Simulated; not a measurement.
# Ge2Nd2Co2, a composed functional: a self-consistent calculation at fixed positions

Program: an electronic-structure code (development build), plane waves with its own PAW datasets. The cell is disordered. It was generated, and needn't be a real material.

## Input

Lengths are in Å, energies in eV and positions fractional. Keys for the starting density, mixing and convergence are left out.

```yaml
crystal:
  lattice:
    - [5.408312, 0.153033, -0.396545]
    - [0.76153, 4.943292, 0.638945]
    - [-0.665989, -0.52486, 4.998597]
  atoms:
    - { symbol: Ge, position: [0.600371, 0.143928, 0.709994] }
    - { symbol: Ge, position: [0.419009, 0.758513, 0.541441] }
    - { symbol: Nd, position: [0.69259, 0.374151, 0.223724] }
    - { symbol: Nd, position: [0.103073, 0.722297, 0.011957] }
    - { symbol: Co, position: [0.858428, 0.842571, 0.462746] }
    - { symbol: Co, position: [0.144241, 0.214694, 0.720569] }
kpoints:
  mp_grid: { grid: [4, 4, 4], shift: [0.5, 0.5, 0.5] }
magnetization:
  spin_polarized: false
scf:
  occupations: { method: fermi_dirac }
  lower_state_search: "off"
hamiltonian:
  pseudopotentials: { kind: paw }
  xc: { exchange: { pbe: 0.8, slater: 0.2 }, correlation: vwn5 }
basis:
  ecutwfc: 420
```

## Result

- Free energy: -33584.8907 eV per cell, -5597.4818 eV per atom (its zero depends on the PAW datasets)
- Energy extrapolated to zero smearing: -33584.3427 eV per cell
- Valence electrons: 90
- k-points at the start of the run: 32
- Spin: not polarised

Electrons near each atom are the smooth valence density's integral over a sphere (radii in Å: Ge 1.40, Nd 1.40, Co 1.39). The spheres may overlap, only waves up to 11 Å⁻¹ are summed, and the values aren't ionic charges.

| Atom | Electrons |
|---|---|
| Ge 1 | 13.18 |
| Ge 2 | 13.04 |
| Nd 3 | 11.65 |
| Nd 4 | 11.64 |
| Co 5 | 16.64 |
| Co 6 | 16.37 |

Long-wave Fourier components of the smooth valence density, as its integral over the cell times exp(-iG·r), in electrons:

| h k l | d, Å | Re | Im |
|---|---|---|---|
| 1 0 0 | 5.228 | 3.31 | 4.60 |
| 0 1 0 | 4.966 | 10.8 | 3.23 |
| 0 0 1 | 4.957 | -20.2 | 15.2 |
| 1 0 -1 | 4.045 | -8.66 | -7.03 |
| 1 1 0 | 3.960 | 3.21 | 7.94 |
| 0 1 1 | 3.580 | 3.99 | 3.30 |
| 0 1 -1 | 3.441 | -28.1 | -23.0 |
| 1 -1 0 | 3.324 | 1.39 | -1.48 |
| 1 1 -1 | 3.305 | 2.59 | 15.4 |
| 1 0 1 | 3.271 | 20.9 | -10.1 |
| 1 -1 -1 | 2.991 | -0.94 | -13.4 |
| 1 1 1 | 2.918 | 8.00 | -10.7 |
| 2 0 0 | 2.614 | -0.52 | -9.71 |
| 1 -1 1 | 2.577 | -20.5 | -10.2 |

This state isn't known to be the ground state.
